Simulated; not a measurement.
# I2Cu2P2O2, a composed functional: a self-consistent calculation at fixed positions

Program: an electronic-structure code (development build), plane waves with its own PAW datasets. The cell is a known structure type with other elements put in, at an estimated volume. It was generated, and needn't be a real material.

## Input

Lengths are in Å, energies in eV and positions fractional. Keys for the starting density, mixing and convergence are left out.

```yaml
crystal:
  lattice:
    - [4.12612, 0.0, 0.0]
    - [0.0, 4.12612, 0.0]
    - [0.0, 0.0, 8.974313]
  atoms:
    - { symbol: I, position: [0.25, 0.25, 0.66522] }
    - { symbol: I, position: [0.75, 0.75, 0.33478] }
    - { symbol: Cu, position: [0.75, 0.25, 0.0] }
    - { symbol: Cu, position: [0.25, 0.75, 0.0] }
    - { symbol: P, position: [0.25, 0.25, 0.1782] }
    - { symbol: P, position: [0.75, 0.75, 0.8218] }
    - { symbol: O, position: [0.75, 0.25, 0.5] }
    - { symbol: O, position: [0.25, 0.75, 0.5] }
kpoints:
  mp_grid: { grid: [4, 4, 2], shift: [0.5, 0.5, 0.0] }
magnetization:
  spin_polarized: false
scf:
  occupations: { method: fermi_dirac, width: 0.0121 }
  lower_state_search: "off"
hamiltonian:
  pseudopotentials: { kind: paw }
  xc: { exchange: r2scan, correlation: pbe }
basis:
  ecutwfc: 500
```

## Result

- Free energy: -30959.3924 eV per cell, -3869.9241 eV per atom (its zero depends on the PAW datasets)
- Energy extrapolated to zero smearing: -30959.3919 eV per cell
- Valence electrons: 94
- k-points at the start of the run: 6
- Spin: not polarised

Electrons near each atom are the smooth valence density's integral over a sphere (radii in Å: I 1.40, Cu 1.40, P 1.39, O 0.95). The spheres may overlap, only waves up to 11 Å⁻¹ are summed, and the values aren't ionic charges.

| Atom | Electrons |
|---|---|
| I 1 | 14.67 |
| I 2 | 14.67 |
| Cu 3 | 18.26 |
| Cu 4 | 18.26 |
| P 5 | 4.21 |
| P 6 | 4.21 |
| O 7 | 5.39 |
| O 8 | 5.39 |

Long-wave Fourier components of the smooth valence density, as its integral over the cell times exp(-iG·r), in electrons:

| h k l | d, Å | Re | Im |
|---|---|---|---|
| 0 0 1 | 8.974 | 12.8 | 0.00 |
| 0 0 2 | 4.487 | 27.4 | 0.00 |
| 0 1 1 | 3.749 | 15.6 | 0.00 |
| 0 1 -1 | 3.749 | -15.6 | 0.00 |
| 1 0 1 | 3.749 | 15.6 | 0.00 |
| 1 0 -1 | 3.749 | -15.6 | 0.00 |
| 0 1 2 | 3.037 | -20.3 | 0.00 |
| 0 1 -2 | 3.037 | 20.3 | 0.00 |
| 1 0 2 | 3.037 | -20.3 | 0.00 |
| 1 0 -2 | 3.037 | 20.3 | 0.00 |
| 0 0 3 | 2.991 | 36.8 | 0.00 |
| 1 1 0 | 2.918 | 14.8 | 0.00 |
| 1 -1 0 | 2.918 | -14.8 | 0.00 |
| 1 1 1 | 2.775 | 27.9 | 0.00 |

This state isn't known to be the ground state.
